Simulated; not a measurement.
# Sn12O23, r2SCAN: a self-consistent calculation at fixed positions

Program: an electronic-structure code (development build), plane waves with its own PAW datasets. The cell is a crystal's, with a point defect. It was generated, and needn't be a real material.

## Input

Lengths are in Å, energies in eV and positions fractional. Keys for the starting density, mixing and convergence are left out.

```yaml
crystal:
  lattice:
    - [4.72196898, 4.72196898, 0.0]
    - [-4.72196898, 4.72196898, 0.0]
    - [0.0, 0.0, 9.34949858]
  atoms:
    - { symbol: Sn, position: [0.0, 0.0, 0.0] }
    - { symbol: Sn, position: [0.0, 0.0, 0.333333333] }
    - { symbol: Sn, position: [0.0, 0.0, 0.666666667] }
    - { symbol: Sn, position: [0.5, 0.5, 0.0] }
    - { symbol: Sn, position: [0.5, 0.5, 0.333333333] }
    - { symbol: Sn, position: [0.5, 0.5, 0.666666667] }
    - { symbol: Sn, position: [0.5, 0.0, 0.166666667] }
    - { symbol: Sn, position: [0.5, 0.0, 0.5] }
    - { symbol: Sn, position: [0.5, 0.0, 0.833333333] }
    - { symbol: Sn, position: [0.0, 0.5, 0.166666667] }
    - { symbol: Sn, position: [0.0, 0.5, 0.5] }
    - { symbol: Sn, position: [0.0, 0.5, 0.833333333] }
    - { symbol: O, position: [0.304, 0.0, 0.0] }
    - { symbol: O, position: [0.304, 0.0, 0.333333333] }
    - { symbol: O, position: [0.304, 0.0, 0.666666667] }
    - { symbol: O, position: [0.804, 0.5, 0.0] }
    - { symbol: O, position: [0.804, 0.5, 0.333333333] }
    - { symbol: O, position: [0.804, 0.5, 0.666666667] }
    - { symbol: O, position: [0.696, 0.0, 0.0] }
    - { symbol: O, position: [0.696, 0.0, 0.333333333] }
    - { symbol: O, position: [0.696, 0.0, 0.666666667] }
    - { symbol: O, position: [0.196, 0.5, 0.0] }
    - { symbol: O, position: [0.196, 0.5, 0.333333333] }
    - { symbol: O, position: [0.196, 0.5, 0.666666667] }
    - { symbol: O, position: [0.5, 0.696, 0.166666667] }
    - { symbol: O, position: [0.5, 0.696, 0.5] }
    - { symbol: O, position: [0.5, 0.696, 0.833333333] }
    - { symbol: O, position: [0.0, 0.196, 0.166666667] }
    - { symbol: O, position: [0.0, 0.196, 0.5] }
    - { symbol: O, position: [0.0, 0.196, 0.833333333] }
    - { symbol: O, position: [0.5, 0.304, 0.166666667] }
    - { symbol: O, position: [0.5, 0.304, 0.5] }
    - { symbol: O, position: [0.5, 0.304, 0.833333333] }
    - { symbol: O, position: [0.0, 0.804, 0.166666667] }
    - { symbol: O, position: [0.0, 0.804, 0.5] }
kpoints:
  mp_grid: { grid: [3, 3, 2], shift: [0.5, 0.5, 0.0] }
magnetization:
  spin_polarized: true
  initial_magnetization: 1.0
scf:
  occupations: { method: fermi_dirac, width: 0.071 }
hamiltonian:
  pseudopotentials: { kind: paw }
  xc: r2scan
basis:
  ecutwfc: 500
total_charge: 1
```

## Result

- Free energy: -85554.1005 eV per cell, -2444.4029 eV per atom (its zero depends on the PAW datasets)
- Energy extrapolated to zero smearing: -85554.0958 eV per cell
- Valence electrons: 305
- k-points at the start of the run: 8
- Spin: collinear

Electrons near each atom are the smooth valence density's integral over a sphere (radii in Å: Sn 1.40, O 0.95). The spheres may overlap, only waves up to 11 Å⁻¹ are summed, and the values aren't ionic charges. The spin moments are the program's own, from other spheres that don't overlap.

| Atom | Electrons | Spin moment, μB |
|---|---|---|
| Sn 1 | 12.65 | 0.02 |
| Sn 2 | 12.81 | 0.00 |
| Sn 3 | 12.66 | 0.02 |
| Sn 4 | 12.81 | 0.00 |
| Sn 5 | 12.81 | 0.00 |
| Sn 6 | 12.81 | 0.00 |
| Sn 7 | 12.81 | 0.00 |
| Sn 8 | 12.81 | 0.00 |
| Sn 9 | 12.82 | 0.00 |
| Sn 10 | 12.81 | 0.00 |
| Sn 11 | 12.81 | 0.00 |
| Sn 12 | 12.65 | 0.02 |
| O 13 | 5.83 | 0.03 |
| O 14 | 5.84 | 0.00 |
| O 15 | 5.83 | 0.03 |
| O 16 | 5.83 | 0.04 |
| O 17 | 5.84 | 0.00 |
| O 18 | 5.83 | 0.04 |
| O 19 | 5.83 | 0.03 |
| O 20 | 5.84 | 0.00 |
| O 21 | 5.83 | 0.03 |
| O 22 | 5.83 | 0.04 |
| O 23 | 5.84 | 0.00 |
| O 24 | 5.83 | 0.04 |
| O 25 | 5.84 | 0.00 |
| O 26 | 5.84 | 0.00 |
| O 27 | 5.84 | 0.00 |
| O 28 | 5.84 | 0.00 |
| O 29 | 5.84 | 0.00 |
| O 30 | 5.82 | 0.07 |
| O 31 | 5.84 | 0.01 |
| O 32 | 5.84 | 0.01 |
| O 33 | 5.84 | 0.00 |
| O 34 | 5.83 | 0.02 |
| O 35 | 5.83 | 0.02 |

Long-wave Fourier components of the smooth valence density, as its integral over the cell times exp(-iG·r), in electrons:

| h k l | d, Å | Re | Im |
|---|---|---|---|
| 0 0 1 | 9.350 | -3.00 | -5.20 |
| 0 1 0 | 6.678 | -1.92 | -5.44 |
| 1 0 0 | 6.678 | -5.83 | 0.00 |
| 0 1 1 | 5.434 | 3.65 | -4.25 |
| 0 1 -1 | 5.434 | -5.51 | -1.03 |
| 1 0 1 | 5.434 | -2.82 | -4.89 |
| 1 0 -1 | 5.434 | -2.82 | 4.89 |
| 1 1 0 | 4.722 | -1.78 | -5.15 |
| 1 -1 0 | 4.722 | -1.78 | 5.15 |
| 0 0 2 | 4.675 | 2.70 | -4.68 |
| 1 1 1 | 4.215 | 3.43 | -3.97 |
| 1 1 -1 | 4.215 | -5.16 | -0.98 |
| 1 -1 1 | 4.215 | -5.16 | 0.98 |
| 1 -1 -1 | 4.215 | 3.43 | 3.97 |

This state isn't known to be the ground state.
